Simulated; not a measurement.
# Pb4O2F2Br2, PBE: a self-consistent calculation at fixed positions

Program: an electronic-structure code (development build), plane waves with its own PAW datasets. The cell is a known structure type with other elements put in, at an estimated volume. It was generated, and needn't be a real material.

## Input

Lengths are in Å, energies in eV and positions fractional. Keys for the starting density, mixing and convergence are left out.

```yaml
crystal:
  lattice:
    - [-5.749688, 0.0, 0.0]
    - [0.0, -5.749688, 0.0]
    - [0.0, 2.874844, 6.302448]
  atoms:
    - { symbol: Pb, position: [0.7771, 0.89635, 0.2927] }
    - { symbol: Pb, position: [0.2229, 0.39635, 0.2927] }
    - { symbol: Pb, position: [0.7771, 0.60365, 0.7073] }
    - { symbol: Pb, position: [0.2229, 0.10365, 0.7073] }
    - { symbol: O, position: [0.0, 0.25, 0.5] }
    - { symbol: O, position: [0.0, 0.75, 0.5] }
    - { symbol: F, position: [0.5, 0.25, 0.5] }
    - { symbol: F, position: [0.5, 0.75, 0.5] }
    - { symbol: Br, position: [0.7742, 0.25, 0.0] }
    - { symbol: Br, position: [0.2258, 0.75, 0.0] }
kpoints:
  mp_grid: { grid: [3, 4, 3], shift: [0.5, 0.5, 0.0] }
magnetization:
  spin_polarized: false
scf:
  occupations: { method: fermi_dirac }
  lower_state_search: "off"
hamiltonian:
  pseudopotentials: { kind: paw }
  xc: pbe
basis:
  ecutwfc: 420
```

## Result

- Free energy: -55947.9155 eV per cell, -5594.7916 eV per atom (its zero depends on the PAW datasets)
- Energy extrapolated to zero smearing: -55947.9155 eV per cell
- Valence electrons: 96
- k-points at the start of the run: 12
- Spin: not polarised

Electrons near each atom are the smooth valence density's integral over a sphere (radii in Å: Pb 1.40, O 0.95, F 0.96, Br 1.40). The spheres may overlap, only waves up to 11 Å⁻¹ are summed, and the values aren't ionic charges.

| Atom | Electrons |
|---|---|
| Pb 1 | 11.87 |
| Pb 2 | 11.87 |
| Pb 3 | 11.87 |
| Pb 4 | 11.87 |
| O 5 | 5.63 |
| O 6 | 5.63 |
| F 7 | 6.68 |
| F 8 | 6.68 |
| Br 9 | 6.08 |
| Br 10 | 6.08 |

Long-wave Fourier components of the smooth valence density, as its integral over the cell times exp(-iG·r), in electrons:

| h k l | d, Å | Re | Im |
|---|---|---|---|
| 0 0 1 | 6.302 | -25.5 | 0.00 |
| 1 0 0 | 5.750 | 7.41 | 0.00 |
| 1 0 1 | 4.248 | 1.51 | 0.00 |
| 1 0 -1 | 4.248 | 1.51 | 0.00 |
| 1 1 0 | 3.869 | -13.9 | 0.00 |
| 1 1 -1 | 3.869 | -13.9 | 0.00 |
| 1 -1 0 | 3.869 | 13.9 | 0.00 |
| 1 -1 1 | 3.869 | 13.9 | 0.00 |
| 0 0 2 | 3.151 | -0.14 | 0.00 |
| 1 1 1 | 2.922 | 31.9 | 0.00 |
| 1 1 -2 | 2.922 | 31.9 | 0.00 |
| 1 -1 2 | 2.922 | -31.9 | 0.00 |
| 1 -1 -1 | 2.922 | -31.9 | 0.00 |
| 0 2 -1 | 2.875 | -14.3 | 0.00 |

This state isn't known to be the ground state.
